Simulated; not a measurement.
# Li2GeTeO6, PBE: a self-consistent calculation at fixed positions

Program: an electronic-structure code (development build), plane waves with its own PAW datasets. The cell is strained, with displaced atoms. It was generated, and needn't be a real material.

## Input

Lengths are in Å, energies in eV and positions fractional. Keys for the starting density, mixing and convergence are left out.

```yaml
crystal:
  lattice:
    - [2.491428, 4.276592, -0.001659]
    - [-2.603291, 4.341176, -0.037801]
    - [0.071855, -2.89438, 4.820472]
  atoms:
    - { symbol: Li, position: [0.308186, 0.299815, 0.908964] }
    - { symbol: Li, position: [0.031639, 0.041383, 0.104309] }
    - { symbol: Ge, position: [0.513825, 0.509658, 0.518521] }
    - { symbol: Te, position: [0.829779, 0.818929, 0.474292] }
    - { symbol: O, position: [0.877429, 0.610374, 0.732288] }
    - { symbol: O, position: [0.233704, 0.875951, 0.723087] }
    - { symbol: O, position: [0.619963, 0.230547, 0.723601] }
    - { symbol: O, position: [0.102172, 0.452508, 0.268049] }
    - { symbol: O, position: [0.716044, 0.107641, 0.278984] }
    - { symbol: O, position: [0.450045, 0.711695, 0.271799] }
kpoints:
  mp_grid: { grid: [4, 4, 4], shift: [0.5, 0.5, 0.5] }
magnetization:
  spin_polarized: false
scf:
  occupations: { method: fermi_dirac }
  lower_state_search: "off"
hamiltonian:
  pseudopotentials: { kind: paw }
  xc: pbe
basis:
  ecutwfc: 420
```

## Result

- Free energy: -15089.5684 eV per cell, -1508.9568 eV per atom (its zero depends on the PAW datasets)
- Energy extrapolated to zero smearing: -15089.5684 eV per cell
- Valence electrons: 72
- k-points at the start of the run: 32
- Spin: not polarised

Electrons near each atom are the smooth valence density's integral over a sphere (radii in Å: Li 1.40, Ge 1.40, Te 1.40, O 0.95). The spheres may overlap, only waves up to 11 Å⁻¹ are summed, and the values aren't ionic charges.

| Atom | Electrons |
|---|---|
| Li 1 | 3.06 |
| Li 2 | 3.10 |
| Ge 3 | 14.36 |
| Te 4 | 15.21 |
| O 5 | 5.75 |
| O 6 | 5.77 |
| O 7 | 5.73 |
| O 8 | 5.78 |
| O 9 | 5.77 |
| O 10 | 5.78 |

Long-wave Fourier components of the smooth valence density, as its integral over the cell times exp(-iG·r), in electrons:

| h k l | d, Å | Re | Im |
|---|---|---|---|
| 0 0 1 | 4.807 | -24.5 | -0.72 |
| 0 1 0 | 4.218 | -6.57 | 10.5 |
| 1 0 0 | 4.161 | -5.52 | 10.9 |
| 1 1 -1 | 4.138 | -6.61 | -9.47 |
| 0 1 -1 | 3.806 | 6.04 | -11.3 |
| 1 0 -1 | 3.704 | 6.24 | -11.0 |
| 1 1 0 | 3.684 | 6.26 | 9.71 |
| 1 0 1 | 2.783 | 6.64 | -11.5 |
| 1 1 -2 | 2.777 | 7.22 | 10.7 |
| 0 1 1 | 2.775 | 6.71 | -11.0 |
| 1 -1 0 | 2.546 | 8.17 | -0.64 |
| 1 2 -1 | 2.529 | 8.63 | -0.98 |
| 2 1 -1 | 2.475 | 8.61 | -1.55 |
| 0 1 -2 | 2.437 | -2.75 | 4.22 |

This state isn't known to be the ground state.
